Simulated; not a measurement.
# Nb2Ti2O6, r2SCAN: a self-consistent calculation at fixed positions

Program: an electronic-structure code (development build), plane waves with its own PAW datasets. The cell is a known structure type with other elements put in, then strained and with its atoms displaced. It was generated, and needn't be a real material.

## Input

Lengths are in Å, energies in eV and positions fractional. Keys for the starting density, mixing and convergence are left out.

```yaml
crystal:
  lattice:
    - [2.517802, -4.526412, 0.216877]
    - [2.453672, -1.49035, -4.120227]
    - [5.997675, 0.01201, 0.092684]
  atoms:
    - { symbol: Nb, position: [0.651057, 0.631377, 0.067277] }
    - { symbol: Nb, position: [0.347428, 0.373735, 0.90766] }
    - { symbol: Ti, position: [0.867158, 0.843748, 0.428042] }
    - { symbol: Ti, position: [0.145058, 0.136329, 0.578603] }
    - { symbol: O, position: [0.06562, 0.747518, 0.734133] }
    - { symbol: O, position: [0.456589, 0.040915, 0.754977] }
    - { symbol: O, position: [0.744813, 0.440708, 0.766455] }
    - { symbol: O, position: [0.950468, 0.23934, 0.261835] }
    - { symbol: O, position: [0.548923, 0.93876, 0.258832] }
    - { symbol: O, position: [0.254341, 0.553145, 0.251103] }
kpoints:
  mp_grid: { grid: [4, 4, 4], shift: [0.5, 0.0, 0.5] }
magnetization:
  spin_polarized: false
scf:
  occupations: { method: fermi_dirac, width: 0.0593 }
  lower_state_search: "off"
hamiltonian:
  pseudopotentials: { kind: paw }
  xc: r2scan
basis:
  ecutwfc: 500
```

## Result

- Free energy: -17557.1048 eV per cell, -1755.7105 eV per atom (its zero depends on the PAW datasets)
- Energy extrapolated to zero smearing: -17557.0643 eV per cell
- Valence electrons: 86
- k-points at the start of the run: 32
- Spin: not polarised

Electrons near each atom are the smooth valence density's integral over a sphere (radii in Å: Nb 1.40, Ti 1.40, O 0.95). The spheres may overlap, only waves up to 11 Å⁻¹ are summed, and the values aren't ionic charges.

| Atom | Electrons |
|---|---|
| Nb 1 | 11.72 |
| Nb 2 | 11.81 |
| Ti 3 | 11.35 |
| Ti 4 | 11.34 |
| O 5 | 5.88 |
| O 6 | 5.77 |
| O 7 | 5.84 |
| O 8 | 5.80 |
| O 9 | 5.72 |
| O 10 | 5.83 |

Long-wave Fourier components of the smooth valence density, as its integral over the cell times exp(-iG·r), in electrons:

| h k l | d, Å | Re | Im |
|---|---|---|---|
| 0 0 1 | 4.964 | -0.46 | 1.63 |
| 1 0 0 | 4.324 | 0.48 | -0.81 |
| 1 1 1 | 4.275 | -0.34 | -1.10 |
| 0 1 0 | 4.213 | -1.13 | 1.33 |
| 1 0 1 | 4.002 | -10.3 | 0.34 |
| 0 1 1 | 3.895 | -11.4 | -1.01 |
| 1 1 0 | 3.610 | -9.18 | -0.51 |
| 1 1 2 | 2.964 | -21.0 | -1.76 |
| 1 0 -1 | 2.821 | -21.5 | 1.76 |
| 0 1 -1 | 2.796 | -21.8 | -0.21 |
| 1 -1 0 | 2.646 | 12.4 | -0.23 |
| 2 1 1 | 2.578 | 12.6 | 0.79 |
| 1 0 2 | 2.560 | 0.20 | 0.39 |
| 0 1 2 | 2.526 | 0.21 | -0.17 |

This state isn't known to be the ground state.
